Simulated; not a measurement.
# TbBe2Ge2NiAl2, a composed functional +U: a self-consistent calculation at fixed positions

Program: an electronic-structure code (development build), plane waves with its own PAW datasets. The cell is a stack of two films. It was generated, and needn't be a real material.

## Input

Lengths are in Å, energies in eV and positions fractional. Keys for the starting density, mixing and convergence are left out.

```yaml
crystal:
  lattice:
    - [3.846034, -0.060091, 0.135535]
    - [0.060091, -3.901932, -0.01526]
    - [0.320014, 0.03603, 8.490642]
  atoms:
    - { symbol: Tb, position: [0.591169, 0.256997, 0.07863], spin: 6.0 }
    - { symbol: Be, position: [0.100335, 0.225863, 0.22798] }
    - { symbol: Be, position: [0.598389, 0.742012, 0.229504] }
    - { symbol: Ge, position: [0.081343, 0.722915, 0.419779] }
    - { symbol: Ge, position: [0.582965, 0.224978, 0.71906] }
    - { symbol: Ni, position: [0.073885, 0.733435, 0.906097], spin: 2.0 }
    - { symbol: Al, position: [0.095501, 0.229034, 0.569534] }
    - { symbol: Al, position: [0.58833, 0.733213, 0.570115] }
kpoints:
  mp_grid: { grid: [5, 5, 2], shift: [0.0, 0.0, 0.5] }
magnetization:
  spin_polarized: true
scf:
  occupations: { method: cold, width: 0.1338 }
hamiltonian:
  pseudopotentials: { kind: paw }
  xc: { exchange: slater, correlation: lyp }
  hubbard:
    projectors: atomic
    sites:
      - { species: Ni, l: d, u_eff: 4.62 }
      - { species: Tb, l: f, u_eff: 6.45 }
basis:
  ecutwfc: 420
```

## Result

- Free energy: -24914.5578 eV per cell, -3114.3197 eV per atom (its zero depends on the PAW datasets)
- Energy extrapolated to zero smearing: -24914.5582 eV per cell
- Valence electrons: 75
- k-points at the start of the run: 25
- Spin: collinear
- Total spin moment of the cell: about 5.4 μB

Electrons near each atom are the smooth valence density's integral over a sphere (radii in Å: Tb 1.40, Be 1.31, Ge 1.40, Ni 1.38, Al 1.40). The spheres may overlap, only waves up to 11 Å⁻¹ are summed, and the values aren't ionic charges. The spin moments are the program's own, from other spheres that don't overlap.

| Atom | Electrons | Spin moment, μB |
|---|---|---|
| Tb 1 | 17.13 | 5.94 |
| Be 2 | 2.07 | 0.03 |
| Be 3 | 2.02 | 0.04 |
| Ge 4 | 13.57 | 0.00 |
| Ge 5 | 13.49 | 0.00 |
| Ni 6 | 17.10 | -1.00 |
| Al 7 | 2.73 | 0.00 |
| Al 8 | 2.76 | 0.00 |

Long-wave Fourier components of the smooth valence density, as its integral over the cell times exp(-iG·r), in electrons:

| h k l | d, Å | Re | Im |
|---|---|---|---|
| 0 0 1 | 8.474 | 11.8 | 6.54 |
| 0 0 2 | 4.237 | 8.93 | 4.83 |
| 0 1 0 | 3.900 | -2.16 | 1.29 |
| 1 0 0 | 3.837 | 2.00 | 0.74 |
| 1 0 1 | 3.595 | -5.80 | 3.21 |
| 0 1 -1 | 3.556 | -1.65 | -8.24 |
| 0 1 1 | 3.530 | 0.61 | -4.50 |
| 1 0 -1 | 3.403 | -4.03 | 5.19 |
| 1 0 2 | 2.953 | 28.1 | 23.4 |
| 0 1 -2 | 2.884 | 29.9 | 15.5 |
| 0 1 2 | 2.856 | -35.9 | 9.82 |
| 0 0 3 | 2.825 | 2.30 | -13.6 |
| 1 1 0 | 2.779 | 16.4 | 37.1 |
| 1 0 -2 | 2.746 | -4.45 | -33.7 |

This state isn't known to be the ground state. An open f shell has many self-consistent states, and a run often ends in a higher one.
